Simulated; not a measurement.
# Sb, PBE: a self-consistent calculation at fixed positions

Program: an electronic-structure code (development build), plane waves with its own PAW datasets. The system is an isolated atom, molecule or cluster in a periodic box.

## Input

Lengths are in Å, energies in eV and positions fractional. Keys for the starting density, mixing and convergence are left out.

```yaml
crystal:
  lattice:
    - [8.584261, 0.0, 0.0]
    - [0.0, 8.669693, 0.0]
    - [0.0, 0.0, 8.111712]
  atoms:
    - { symbol: Sb, position: [0.282016, 0.769983, 0.542845] }
kpoints:
  mp_grid: { grid: [1, 1, 1], shift: [0.0, 0.0, 0.0] }
magnetization:
  spin_polarized: false
scf:
  occupations: { method: fermi_dirac }
  lower_state_search: "off"
hamiltonian:
  pseudopotentials: { kind: paw }
  xc: pbe
basis:
  ecutwfc: 420
```

## Result

- Free energy: -6480.7525 eV per cell, -6480.7525 eV per atom (its zero depends on the PAW datasets)
- Energy extrapolated to zero smearing: -6480.5446 eV per cell
- Valence electrons: 15
- k-points at the start of the run: 1
- Spin: not polarised

Electrons near each atom are the smooth valence density's integral over a sphere (radii in Å: Sb 1.40). The spheres may overlap, only waves up to 11 Å⁻¹ are summed, and the values aren't ionic charges.

| Atom | Electrons |
|---|---|
| Sb 1 | 12.80 |

Long-wave Fourier components of the smooth valence density, as its integral over the cell times exp(-iG·r), in electrons:

| h k l | d, Å | Re | Im |
|---|---|---|---|
| 0 1 0 | 8.670 | 1.73 | 13.7 |
| 1 0 0 | 8.584 | -2.76 | -13.5 |
| 0 0 1 | 8.112 | -13.2 | 3.63 |
| 1 1 0 | 6.100 | 12.1 | -4.11 |
| 1 -1 0 | 6.100 | -12.8 | 0.97 |
| 0 1 1 | 5.923 | -4.88 | -11.7 |
| 0 1 -1 | 5.923 | 1.82 | -12.6 |
| 1 0 1 | 5.896 | 5.74 | 11.3 |
| 1 0 -1 | 5.896 | -0.86 | 12.6 |
| 1 1 1 | 4.875 | -9.79 | 6.64 |
| 1 1 -1 | 4.875 | -11.8 | 0.68 |
| 1 -1 1 | 4.875 | 11.1 | -4.00 |
| 1 -1 -1 | 4.875 | 11.6 | 2.27 |
| 0 2 0 | 4.335 | -10.8 | 2.78 |

This state isn't known to be the ground state.
